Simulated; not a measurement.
# Ni4As4Ga4, r2SCAN: a self-consistent calculation at fixed positions

Program: an electronic-structure code (development build), plane waves with its own PAW datasets. The cell is a known structure type with other elements put in, then strained and with its atoms displaced. It was generated, and needn't be a real material.

## Input

Lengths are in Å, energies in eV and positions fractional. Keys for the starting density, mixing and convergence are left out.

```yaml
crystal:
  lattice:
    - [5.595404, -0.051783, 0.00371]
    - [-0.051783, 5.647876, 0.065992]
    - [0.00371, 0.065992, 5.658618]
  atoms:
    - { symbol: Ni, position: [0.006685, 0.997701, 0.986385] }
    - { symbol: Ni, position: [0.502643, 0.99022, 0.482683] }
    - { symbol: Ni, position: [0.517711, 0.500831, 0.995531] }
    - { symbol: Ni, position: [0.995893, 0.514483, 0.49659] }
    - { symbol: As, position: [0.618145, 0.621831, 0.631829] }
    - { symbol: As, position: [0.884962, 0.382008, 0.121735] }
    - { symbol: As, position: [0.120701, 0.867966, 0.396496] }
    - { symbol: As, position: [0.386065, 0.108115, 0.872601] }
    - { symbol: Ga, position: [0.373505, 0.385918, 0.389317] }
    - { symbol: Ga, position: [0.133196, 0.604629, 0.879583] }
    - { symbol: Ga, position: [0.860419, 0.125173, 0.625823] }
    - { symbol: Ga, position: [0.61176, 0.87564, 0.112707] }
kpoints:
  mp_grid: { grid: [3, 3, 3], shift: [0.5, 0.5, 0.0] }
magnetization:
  spin_polarized: false
scf:
  occupations: { method: gaussian, width: 0.0239 }
  lower_state_search: "off"
hamiltonian:
  pseudopotentials: { kind: paw }
  xc: r2scan
basis:
  ecutwfc: 500
```

## Result

- Free energy: -57999.5901 eV per cell, -4833.2992 eV per atom (its zero depends on the PAW datasets)
- Energy extrapolated to zero smearing: -57999.5896 eV per cell
- Valence electrons: 184
- k-points at the start of the run: 14
- Spin: not polarised

Electrons near each atom are the smooth valence density's integral over a sphere (radii in Å: Ni 1.38, As 1.40, Ga 1.40). The spheres may overlap, only waves up to 11 Å⁻¹ are summed, and the values aren't ionic charges.

| Atom | Electrons |
|---|---|
| Ni 1 | 17.98 |
| Ni 2 | 18.18 |
| Ni 3 | 18.23 |
| Ni 4 | 18.27 |
| As 5 | 14.42 |
| As 6 | 14.35 |
| As 7 | 14.37 |
| As 8 | 14.34 |
| Ga 9 | 12.22 |
| Ga 10 | 12.30 |
| Ga 11 | 12.27 |
| Ga 12 | 12.40 |

Long-wave Fourier components of the smooth valence density, as its integral over the cell times exp(-iG·r), in electrons:

| h k l | d, Å | Re | Im |
|---|---|---|---|
| 0 0 1 | 5.657 | -0.49 | 3.00 |
| 0 1 0 | 5.646 | -1.52 | 3.95 |
| 1 0 0 | 5.595 | -1.91 | 1.28 |
| 0 1 1 | 4.044 | 0.41 | -3.89 |
| 1 -1 0 | 4.011 | -3.94 | -2.53 |
| 1 0 1 | 3.981 | -1.40 | -1.19 |
| 1 0 -1 | 3.975 | -0.32 | 3.72 |
| 0 1 -1 | 3.950 | -0.41 | -5.52 |
| 1 1 0 | 3.938 | -0.80 | -4.02 |
| 1 -1 -1 | 3.296 | 26.4 | -4.26 |
| 1 1 1 | 3.259 | 24.3 | -2.51 |
| 1 -1 1 | 3.249 | 26.3 | 5.44 |
| 1 1 -1 | 3.206 | 24.7 | -7.94 |
| 0 0 2 | 2.829 | 57.9 | 6.09 |

This state isn't known to be the ground state.
